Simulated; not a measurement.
# BaCeO3, r2SCAN: a self-consistent calculation at fixed positions

Program: an electronic-structure code (development build), plane waves with its own PAW datasets. The cell matches entry 1010406 of the Crystallography Open Database, at 1.039 times its volume per atom.

## Input

Lengths are in Å, energies in eV and positions fractional. Keys for the starting density, mixing and convergence are left out.

```yaml
crystal:
  lattice:
    - [4.433651, 0.0, 0.0]
    - [0.0, 4.433651, 0.0]
    - [0.0, 0.0, 4.433651]
  atoms:
    - { symbol: Ba, position: [0.0, 0.0, 0.0] }
    - { symbol: Ce, position: [0.5, 0.5, 0.5] }
    - { symbol: O, position: [0.5, 0.5, 0.0] }
    - { symbol: O, position: [0.0, 0.5, 0.5] }
    - { symbol: O, position: [0.5, 0.0, 0.5] }
kpoints:
  mp_grid: { grid: [4, 4, 4], shift: [0.0, 0.0, 0.0] }
magnetization:
  spin_polarized: false
scf:
  occupations: { method: fermi_dirac, width: 0.0366 }
  lower_state_search: standard
hamiltonian:
  pseudopotentials: { kind: paw }
  xc: r2scan
basis:
  ecutwfc: 500
```

## Result

- Free energy: -14269.0142 eV per cell, -2853.8028 eV per atom (its zero depends on the PAW datasets)
- Energy extrapolated to zero smearing: -14269.0142 eV per cell
- Valence electrons: 40
- k-points at the start of the run: 10
- Spin: not polarised

Electrons near each atom are the smooth valence density's integral over a sphere (radii in Å: Ba 1.40, Ce 1.40, O 0.95). The spheres may overlap, only waves up to 11 Å⁻¹ are summed, and the values aren't ionic charges.

| Atom | Electrons |
|---|---|
| Ba 1 | 7.28 |
| Ce 2 | 9.65 |
| O 3 | 5.69 |
| O 4 | 5.69 |
| O 5 | 5.69 |

Long-wave Fourier components of the smooth valence density, as its integral over the cell times exp(-iG·r), in electrons:

| h k l | d, Å | Re | Im |
|---|---|---|---|
| 0 0 1 | 4.434 | -7.09 | 0.00 |
| 0 1 0 | 4.434 | -7.09 | 0.00 |
| 1 0 0 | 4.434 | -7.09 | 0.00 |
| 0 1 1 | 3.135 | 3.85 | 0.00 |
| 0 1 -1 | 3.135 | 3.85 | 0.00 |
| 1 0 1 | 3.135 | 3.85 | 0.00 |
| 1 0 -1 | 3.135 | 3.85 | 0.00 |
| 1 1 0 | 3.135 | 3.85 | 0.00 |
| 1 -1 0 | 3.135 | 3.85 | 0.00 |
| 1 1 1 | 2.560 | 11.2 | 0.00 |
| 1 1 -1 | 2.560 | 11.2 | 0.00 |
| 1 -1 1 | 2.560 | 11.2 | 0.00 |
| 1 -1 -1 | 2.560 | 11.2 | 0.00 |
| 0 0 2 | 2.217 | 14.2 | 0.00 |

This state isn't known to be the ground state.
